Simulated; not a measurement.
# F6ZnPd, PBEsol +U with spin-orbit coupling: a self-consistent calculation at fixed positions

Program: an electronic-structure code (development build), plane waves with its own PAW datasets. The cell is a known structure type with other elements put in, at an estimated volume. It was generated, and needn't be a real material.

## Input

Lengths are in Å, energies in eV and positions fractional. Keys for the starting density, mixing and convergence are left out.

```yaml
crystal:
  lattice:
    - [4.889963, 0.0, 0.0]
    - [-2.444982, 4.234833, 0.0]
    - [-2.444982, 1.411611, 4.617232]
  atoms:
    - { symbol: F, position: [0.25, 0.083, 0.751] }
    - { symbol: F, position: [0.917, 0.416, 0.751] }
    - { symbol: F, position: [0.584, 0.75, 0.751] }
    - { symbol: F, position: [0.75, 0.917, 0.249] }
    - { symbol: F, position: [0.083, 0.584, 0.249] }
    - { symbol: F, position: [0.416, 0.25, 0.249] }
    - { symbol: Zn, position: [0.5, 0.5, 0.5] }
    - { symbol: Pd, position: [0.0, 0.0, 0.0], spin: 1, spin_axis: [-0.45177, 0.26083, 0.85315] }
kpoints:
  mp_grid: { grid: [5, 5, 4], shift: [0.5, 0.5, 0.0] }
magnetization:
  noncollinear: true
  spin_orbit: true
scf:
  occupations: { method: cold, width: 0.0519 }
hamiltonian:
  pseudopotentials: { kind: paw_fr }
  xc: pbesol
  hubbard:
    projectors: all-electron-ortho-atomic
    sites: [{ species: Pd, l: d, u_eff: 1.75 }]
basis:
  ecutwfc: 420
```

## Result

- Free energy: -14987.7294 eV per cell, -1873.4662 eV per atom (its zero depends on the PAW datasets)
- Energy extrapolated to zero smearing: -14987.7294 eV per cell
- Valence electrons: 72
- k-points at the start of the run: 51
- Spin: spinor wavefunctions, with every site's spin moment under 0.01 μB

Electrons near each atom are the smooth valence density's integral over a sphere (radii in Å: F 0.96, Zn 1.40, Pd 1.40). The spheres may overlap, only waves up to 11 Å⁻¹ are summed, and the values aren't ionic charges.

| Atom | Electrons |
|---|---|
| F 1 | 6.65 |
| F 2 | 6.65 |
| F 3 | 6.65 |
| F 4 | 6.65 |
| F 5 | 6.65 |
| F 6 | 6.65 |
| Zn 7 | 11.71 |
| Pd 8 | 17.52 |

Eigenvalues of the Hubbard occupation matrices (spin and orbital together):

- Pd 8 4d: 0.51 0.51 0.51 0.51 0.98 0.98 0.99 0.99 0.99 0.99

Long-wave Fourier components of the smooth valence density, as its integral over the cell times exp(-iG·r), in electrons:

| h k l | d, Å | Re | Im |
|---|---|---|---|
| 0 0 1 | 4.617 | 4.73 | 0.00 |
| 0 1 0 | 4.050 | 4.12 | 0.00 |
| 1 -1 -1 | 4.050 | 4.12 | 0.00 |
| 1 0 0 | 4.050 | 4.12 | 0.00 |
| 0 1 1 | 3.613 | 21.8 | 0.00 |
| 1 -1 0 | 3.613 | 21.8 | 0.00 |
| 1 0 -1 | 3.613 | 21.8 | 0.00 |
| 0 1 -1 | 2.681 | 18.1 | 0.00 |
| 1 -1 -2 | 2.681 | 18.1 | 0.00 |
| 1 0 1 | 2.681 | 18.1 | 0.00 |
| 1 -2 -1 | 2.445 | 2.70 | 0.00 |
| 1 1 0 | 2.445 | 2.70 | 0.00 |
| 2 -1 -1 | 2.445 | 2.70 | 0.00 |
| 0 1 2 | 2.318 | 1.66 | 0.00 |

This state isn't known to be the ground state.
